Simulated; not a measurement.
# NbRu, PBE: a self-consistent calculation at fixed positions

Program: an electronic-structure code (development build), plane waves with its own PAW datasets. The cell is a crystal's, with a point defect. It was generated, and needn't be a real material.

## Input

Lengths are in Å, energies in eV and positions fractional. Keys for the starting density, mixing and convergence are left out.

```yaml
crystal:
  lattice:
    - [3.084745, 0.008129, -0.00151]
    - [0.008129, 3.100799, 0.005216]
    - [-0.001686, 0.005822, 3.457621]
  atoms:
    - { symbol: Nb, position: [0.464197, 0.472084, 0.466302] }
    - { symbol: Ru, position: [0.953634, 0.010313, 0.032] }
kpoints:
  mp_grid: { grid: [6, 6, 5], shift: [0.5, 0.5, 0.0] }
magnetization:
  spin_polarized: false
scf:
  occupations: { method: fermi_dirac }
  lower_state_search: "off"
hamiltonian:
  pseudopotentials: { kind: paw }
  xc: pbe
basis:
  ecutwfc: 420
```

## Result

- Free energy: -10431.2649 eV per cell, -5215.6325 eV per atom (its zero depends on the PAW datasets)
- Energy extrapolated to zero smearing: -10431.2257 eV per cell
- Valence electrons: 29
- k-points at the start of the run: 90
- Spin: not polarised

Electrons near each atom are the smooth valence density's integral over a sphere (radii in Å: Nb 1.40, Ru 1.40). The spheres may overlap, only waves up to 11 Å⁻¹ are summed, and the values aren't ionic charges.

| Atom | Electrons |
|---|---|
| Nb 1 | 11.45 |
| Ru 2 | 15.29 |

Long-wave Fourier components of the smooth valence density, as its integral over the cell times exp(-iG·r), in electrons:

| h k l | d, Å | Re | Im |
|---|---|---|---|
| 0 0 1 | 3.458 | 3.00 | -3.87 |
| 0 1 0 | 3.101 | 3.03 | -1.90 |
| 1 0 0 | 3.085 | 2.69 | 1.30 |
| 0 1 1 | 2.312 | 11.3 | -0.10 |
| 0 1 -1 | 2.305 | 11.8 | 0.80 |
| 1 0 -1 | 2.303 | 11.0 | 3.43 |
| 1 0 1 | 2.301 | 11.3 | 2.63 |
| 1 1 0 | 2.193 | 10.5 | 3.18 |
| 1 -1 0 | 2.181 | 10.5 | 2.52 |
| 1 1 1 | 1.853 | 2.38 | -1.69 |
| 1 1 -1 | 1.850 | 1.42 | 1.46 |
| 1 -1 -1 | 1.847 | 1.09 | 3.11 |
| 1 -1 1 | 1.842 | 1.84 | -0.04 |
| 0 0 2 | 1.729 | 6.41 | -0.59 |

This state isn't known to be the ground state.
